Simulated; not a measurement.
# Ce2Ni4, a composed functional +U: a self-consistent calculation at fixed positions

Program: an electronic-structure code (development build), plane waves with its own PAW datasets. The cell is a slab in vacuum. It was generated, and needn't be a real material.

## Input

Lengths are in Å, energies in eV and positions fractional. Keys for the starting density, mixing and convergence are left out.

```yaml
crystal:
  lattice:
    - [5.245957, 0.0, 0.0]
    - [2.546073, -8.68287, 0.0]
    - [0.0, 0.0, 18.34038169]
  atoms:
    - { symbol: Ce, position: [0.128484, 0.197748, 0.49133487], spin: 1.0 }
    - { symbol: Ce, position: [0.29837, 0.834271, 0.46345819], spin: 1.0 }
    - { symbol: Ni, position: [0.711927, 0.522801, 0.47438252], spin: 2.0 }
    - { symbol: Ni, position: [0.2061, 0.518395, 0.47627904], spin: 2.0 }
    - { symbol: Ni, position: [0.850385, 0.743679, 0.53654182], spin: 2.0 }
    - { symbol: Ni, position: [0.711075, 0.01732, 0.47461578], spin: 2.0 }
kpoints:
  mp_grid: { grid: [4, 2, 1], shift: [0.5, 0.0, 0.0] }
magnetization:
  spin_polarized: true
scf:
  occupations: { method: fermi_dirac, width: 0.0139 }
hamiltonian:
  pseudopotentials: { kind: paw }
  xc: { exchange: { rpw86: 0.66, rpbe: 0.34 }, correlation: lyp }
  hubbard:
    projectors: atomic
    sites:
      - { species: Ce, l: f, u: 5.06, j: 1.0 }
      - { species: Ni, l: d, u: 6.41, j: 0.74 }
efield:
  axis: 3
  dipole_correction: true
basis:
  ecutwfc: 420
```

## Result

- Free energy: -36651.6685 eV per cell, -6108.6114 eV per atom (its zero depends on the PAW datasets)
- Energy extrapolated to zero smearing: -36651.6669 eV per cell
- Valence electrons: 96
- k-points at the start of the run: 4
- Spin: collinear
- Total spin moment of the cell: about 6.9 μB

Electrons near each atom are the smooth valence density's integral over a sphere (radii in Å: Ce 1.40, Ni 1.38). The spheres may overlap, only waves up to 11 Å⁻¹ are summed, and the values aren't ionic charges. The spin moments are the program's own, from other spheres that don't overlap.

| Atom | Electrons | Spin moment, μB |
|---|---|---|
| Ce 1 | 9.28 | 1.12 |
| Ce 2 | 9.31 | 1.08 |
| Ni 3 | 17.21 | 0.99 |
| Ni 4 | 17.22 | 1.00 |
| Ni 5 | 17.23 | 0.99 |
| Ni 6 | 17.24 | 1.01 |

Long-wave Fourier components of the smooth valence density, as its integral over the cell times exp(-iG·r), in electrons:

| h k l | d, Å | Re | Im |
|---|---|---|---|
| 0 0 1 | 18.340 | -93.2 | -7.56 |
| 0 0 2 | 9.170 | 85.3 | 14.2 |
| 0 1 0 | 8.683 | -9.24 | 19.1 |
| 0 1 1 | 7.848 | 7.03 | -17.2 |
| 0 1 -1 | 7.848 | 11.5 | -19.3 |
| 0 1 2 | 6.305 | -4.90 | 13.7 |
| 0 1 -2 | 6.305 | -13.5 | 18.1 |
| 0 0 3 | 6.114 | -73.8 | -19.5 |
| 1 0 0 | 5.034 | 9.21 | 15.5 |
| 1 1 0 | 5.009 | -14.8 | 11.9 |
| 0 1 3 | 4.999 | 2.86 | -9.00 |
| 0 1 -3 | 4.999 | 15.1 | -15.9 |
| 1 0 1 | 4.854 | -11.2 | -12.2 |
| 1 0 -1 | 4.854 | -6.73 | -18.1 |

A later search on this cell and these settings reached a state 3.3 meV per atom lower, so the state above isn't the ground state. An open f shell has many self-consistent states, and a run often ends in a higher one.
